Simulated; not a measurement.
# Pd4Lu4Pb2, PBE: a self-consistent calculation at fixed positions

Program: an electronic-structure code (development build), plane waves with its own PAW datasets. The cell is strained, with displaced atoms. It was generated, and needn't be a real material.

## Input

Lengths are in Å, energies in eV and positions fractional. Keys for the starting density, mixing and convergence are left out.

```yaml
crystal:
  lattice:
    - [7.739231, -0.17277, -0.041238]
    - [-0.17277, 7.652049, -0.115019]
    - [-0.019083, -0.053225, 3.545202]
  atoms:
    - { symbol: Pd, position: [0.355278, 0.862881, 0.976901] }
    - { symbol: Pd, position: [0.133568, 0.374507, 0.032025] }
    - { symbol: Pd, position: [0.63713, 0.120047, 0.991662] }
    - { symbol: Pd, position: [0.867809, 0.629156, 0.959708] }
    - { symbol: Lu, position: [0.171668, 0.673615, 0.503311] }
    - { symbol: Lu, position: [0.336906, 0.168581, 0.496488] }
    - { symbol: Lu, position: [0.836581, 0.341198, 0.481167] }
    - { symbol: Lu, position: [0.664916, 0.83065, 0.490927] }
    - { symbol: Pb, position: [0.001409, 0.003924, 0.012903] }
    - { symbol: Pb, position: [0.490715, 0.494381, 0.973363] }
kpoints:
  mp_grid: { grid: [3, 3, 5], shift: [0.5, 0.0, 0.5] }
magnetization:
  spin_polarized: false
scf:
  occupations: { method: fermi_dirac }
  lower_state_search: "off"
hamiltonian:
  pseudopotentials: { kind: paw }
  xc: pbe
basis:
  ecutwfc: 420
```

## Result

- Free energy: -110641.6475 eV per cell, -11064.1647 eV per atom (its zero depends on the PAW datasets)
- Energy extrapolated to zero smearing: -110641.5776 eV per cell
- Valence electrons: 200
- k-points at the start of the run: 23
- Spin: not polarised

Electrons near each atom are the smooth valence density's integral over a sphere (radii in Å: Pd 1.40, Lu 1.40, Pb 1.40). The spheres may overlap, only waves up to 11 Å⁻¹ are summed, and the values aren't ionic charges.

| Atom | Electrons |
|---|---|
| Pd 1 | 17.47 |
| Pd 2 | 17.43 |
| Pd 3 | 17.40 |
| Pd 4 | 17.41 |
| Lu 5 | 23.00 |
| Lu 6 | 22.90 |
| Lu 7 | 22.93 |
| Lu 8 | 22.90 |
| Pb 9 | 12.13 |
| Pb 10 | 12.14 |

Long-wave Fourier components of the smooth valence density, as its integral over the cell times exp(-iG·r), in electrons:

| h k l | d, Å | Re | Im |
|---|---|---|---|
| 1 0 0 | 7.733 | 0.43 | -1.91 |
| 0 1 0 | 7.644 | -0.90 | 1.90 |
| 1 -1 0 | 5.563 | -28.6 | 0.31 |
| 1 1 0 | 5.317 | -26.6 | 0.04 |
| 2 0 0 | 3.866 | -27.6 | 1.91 |
| 0 2 0 | 3.822 | -22.8 | 1.75 |
| 0 0 1 | 3.544 | -5.73 | 0.71 |
| 2 -1 0 | 3.515 | -20.2 | -0.04 |
| 1 -2 0 | 3.489 | 17.1 | 2.61 |
| 2 1 0 | 3.389 | 18.5 | -7.30 |
| 1 2 0 | 3.366 | -14.5 | 4.99 |
| 0 1 -1 | 3.253 | 7.23 | -0.05 |
| 1 0 -1 | 3.236 | 1.92 | 2.78 |
| 1 0 1 | 3.207 | 0.98 | -3.76 |

This state isn't known to be the ground state.
